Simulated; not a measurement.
# S2Ni2O2, r2SCAN0: a self-consistent calculation at fixed positions

Program: an electronic-structure code (development build), plane waves with its own PAW datasets. The cell is a known structure type with other elements put in, then strained and with its atoms displaced. It was generated, and needn't be a real material.

## Input

Lengths are in Å, energies in eV and positions fractional. Keys for the starting density, mixing and convergence are left out.

```yaml
crystal:
  lattice:
    - [3.445131, -0.025476, -0.016636]
    - [-0.025476, 3.322777, -0.039652]
    - [-0.03042, -0.072507, 6.213061]
  atoms:
    - { symbol: S, position: [0.246951, 0.246904, 0.167629] }
    - { symbol: S, position: [0.73255, 0.743792, 0.823601] }
    - { symbol: Ni, position: [0.256574, 0.260907, 0.637903] }
    - { symbol: Ni, position: [0.753009, 0.732302, 0.368721] }
    - { symbol: O, position: [0.748971, 0.241107, 0.005856] }
    - { symbol: O, position: [0.243856, 0.73662, 0.004097] }
kpoints:
  mp_grid: { grid: [4, 4, 2], shift: [0, 0, 0] }
magnetization:
  spin_polarized: false
scf:
  occupations: { method: cold, width: 0.068 }
hamiltonian:
  pseudopotentials: { kind: paw }
  xc: r2scan0
total_charge: 2
basis:
  ecutwfc: 500
```

## Result

The hybrid ran on the mesh above. Its free energy and density were then corrected to a 5×5×3 mesh, by adding the change that an r2SCAN run showed between the two meshes.

- Free energy: -14639.8489 eV per cell, -2439.9748 eV per atom (its zero depends on the PAW datasets)
- Valence electrons: 58
- k-points at the start of the run: 20
- Spin: not polarised

Electrons near each atom are the smooth valence density's integral over a sphere (radii in Å: S 1.32, Ni 1.38, O 0.95). The spheres may overlap, only waves up to 11 Å⁻¹ are summed, and the values aren't ionic charges.

| Atom | Electrons |
|---|---|
| S 1 | 5.11 |
| S 2 | 4.99 |
| Ni 3 | 16.89 |
| Ni 4 | 16.88 |
| O 5 | 5.55 |
| O 6 | 5.56 |

Long-wave Fourier components of the smooth valence density, as its integral over the cell times exp(-iG·r), in electrons:

| h k l | d, Å | Re | Im |
|---|---|---|---|
| 0 0 1 | 6.212 | -6.64 | 0.27 |
| 1 0 0 | 3.445 | -0.47 | 0.04 |
| 0 1 0 | 3.322 | -2.78 | -0.02 |
| 0 0 2 | 3.106 | 2.60 | -0.52 |
| 1 0 -1 | 3.025 | -16.0 | 0.37 |
| 1 0 1 | 3.000 | 16.5 | -1.46 |
| 0 1 -1 | 2.959 | -14.5 | -0.77 |
| 0 1 1 | 2.901 | 17.4 | -0.21 |
| 1 -1 0 | 2.410 | 19.5 | -0.84 |
| 1 1 0 | 2.373 | -19.3 | 0.66 |
| 1 0 -2 | 2.318 | 25.5 | 0.24 |
| 0 1 -2 | 2.296 | 25.3 | 1.46 |
| 1 0 2 | 2.295 | -24.8 | 1.52 |
| 1 -1 1 | 2.254 | -22.4 | 1.78 |

This state isn't known to be the ground state.
